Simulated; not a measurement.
# SNa, a composed functional: a self-consistent calculation at fixed positions

Program: an electronic-structure code (development build), plane waves with its own PAW datasets. The cell is a known structure type with other elements put in, at an estimated volume. It was generated, and needn't be a real material.

## Input

Lengths are in Å, energies in eV and positions fractional. Keys for the starting density, mixing and convergence are left out.

```yaml
crystal:
  lattice:
    - [0.0, 2.682318, 2.682318]
    - [2.682318, 0.0, 2.682318]
    - [2.682318, 2.682318, 0.0]
  atoms:
    - { symbol: S, position: [0.5, 0.5, 0.5] }
    - { symbol: Na, position: [0.0, 0.0, 0.0] }
kpoints:
  mp_grid: { grid: [6, 6, 6], shift: [0.0, 0.0, 0.0] }
magnetization:
  spin_polarized: false
scf:
  occupations: { method: fermi_dirac }
  lower_state_search: "off"
hamiltonian:
  pseudopotentials: { kind: paw }
  xc: { exchange: r2scan, correlation: pbe }
basis:
  ecutwfc: 500
```

## Result

- Free energy: -2395.2471 eV per cell, -1197.6236 eV per atom (its zero depends on the PAW datasets)
- Energy extrapolated to zero smearing: -2395.2001 eV per cell
- Valence electrons: 15
- k-points at the start of the run: 16
- Spin: not polarised

Electrons near each atom are the smooth valence density's integral over a sphere (radii in Å: S 1.32, Na 1.40). The spheres may overlap, only waves up to 11 Å⁻¹ are summed, and the values aren't ionic charges.

| Atom | Electrons |
|---|---|
| S 1 | 5.14 |
| Na 2 | 8.47 |

Long-wave Fourier components of the smooth valence density, as its integral over the cell times exp(-iG·r), in electrons:

| h k l | d, Å | Re | Im |
|---|---|---|---|
| 0 0 1 | 3.097 | 4.00 | 0.00 |
| 0 1 0 | 3.097 | 4.00 | 0.00 |
| 1 0 0 | 3.097 | 4.00 | 0.00 |
| 1 1 1 | 3.097 | 4.00 | 0.00 |
| 0 1 1 | 2.682 | 8.41 | 0.00 |
| 1 0 1 | 2.682 | 8.41 | 0.00 |
| 1 1 0 | 2.682 | 8.41 | 0.00 |
| 1 -1 0 | 1.897 | 5.69 | 0.00 |
| 1 2 1 | 1.897 | 5.69 | 0.00 |
| 2 1 1 | 1.897 | 5.69 | 0.00 |
| 0 1 -1 | 1.897 | 5.69 | 0.00 |
| 1 0 -1 | 1.897 | 5.69 | 0.00 |
| 1 1 2 | 1.897 | 5.69 | 0.00 |
| 0 2 1 | 1.617 | 4.29 | 0.00 |

This state isn't known to be the ground state.
